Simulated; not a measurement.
# Se2NdCs, a composed functional: a self-consistent calculation at fixed positions

Program: an electronic-structure code (development build), plane waves with its own PAW datasets. The cell is a known structure type with other elements put in, then strained and with its atoms displaced. It was generated, and needn't be a real material.

## Input

Lengths are in Å, energies in eV and positions fractional. Keys for the starting density, mixing and convergence are left out.

```yaml
crystal:
  lattice:
    - [4.387457, -0.035164, 0.052642]
    - [-2.224181, 3.760311, -0.096775]
    - [-2.10601, 1.113912, 8.268548]
  atoms:
    - { symbol: Se, position: [0.243339, 0.713823, 0.7078] }
    - { symbol: Se, position: [0.776169, 0.272608, 0.310051] }
    - { symbol: Nd, position: [0.502969, 0.523401, 0.507079] }
    - { symbol: Cs, position: [0.029868, 0.011012, 0.014284] }
kpoints:
  mp_grid: { grid: [5, 5, 2], shift: [0.0, 0.5, 0.5] }
magnetization:
  spin_polarized: false
scf:
  occupations: { method: fermi_dirac, width: 0.1441 }
  lower_state_search: standard
hamiltonian:
  pseudopotentials: { kind: paw }
  xc: { exchange: r2scan, correlation: pbesol }
basis:
  ecutwfc: 500
```

## Result

- Free energy: -24025.1638 eV per cell, -6006.2910 eV per atom (its zero depends on the PAW datasets)
- Energy extrapolated to zero smearing: -24024.8858 eV per cell
- Valence electrons: 55
- k-points at the start of the run: 25
- Spin: not polarised

Electrons near each atom are the smooth valence density's integral over a sphere (radii in Å: Se 1.40, Nd 1.40, Cs 1.40). The spheres may overlap, only waves up to 11 Å⁻¹ are summed, and the values aren't ionic charges.

| Atom | Electrons |
|---|---|
| Se 1 | 15.14 |
| Se 2 | 15.14 |
| Nd 3 | 11.41 |
| Cs 4 | 6.71 |

Long-wave Fourier components of the smooth valence density, as its integral over the cell times exp(-iG·r), in electrons:

| h k l | d, Å | Re | Im |
|---|---|---|---|
| 0 0 1 | 8.312 | -14.4 | 0.42 |
| 0 0 2 | 4.156 | -7.16 | 0.69 |
| 1 -1 -1 | 3.744 | 6.08 | -2.02 |
| 0 1 0 | 3.719 | -8.35 | 0.71 |
| 1 0 0 | 3.717 | -1.37 | -0.80 |
| 1 -1 0 | 3.684 | -12.3 | 3.12 |
| 1 0 -1 | 3.597 | -11.9 | -0.06 |
| 0 1 1 | 3.547 | -9.57 | -1.85 |
| 0 1 -1 | 3.261 | 33.5 | 1.60 |
| 1 0 1 | 3.221 | 31.2 | -3.84 |
| 1 -1 -2 | 3.196 | 27.3 | 1.85 |
| 1 -1 1 | 3.086 | 1.61 | -2.09 |
| 1 0 -2 | 2.999 | 7.72 | 0.08 |
| 0 1 2 | 2.941 | 12.4 | -0.30 |

This state isn't known to be the ground state.
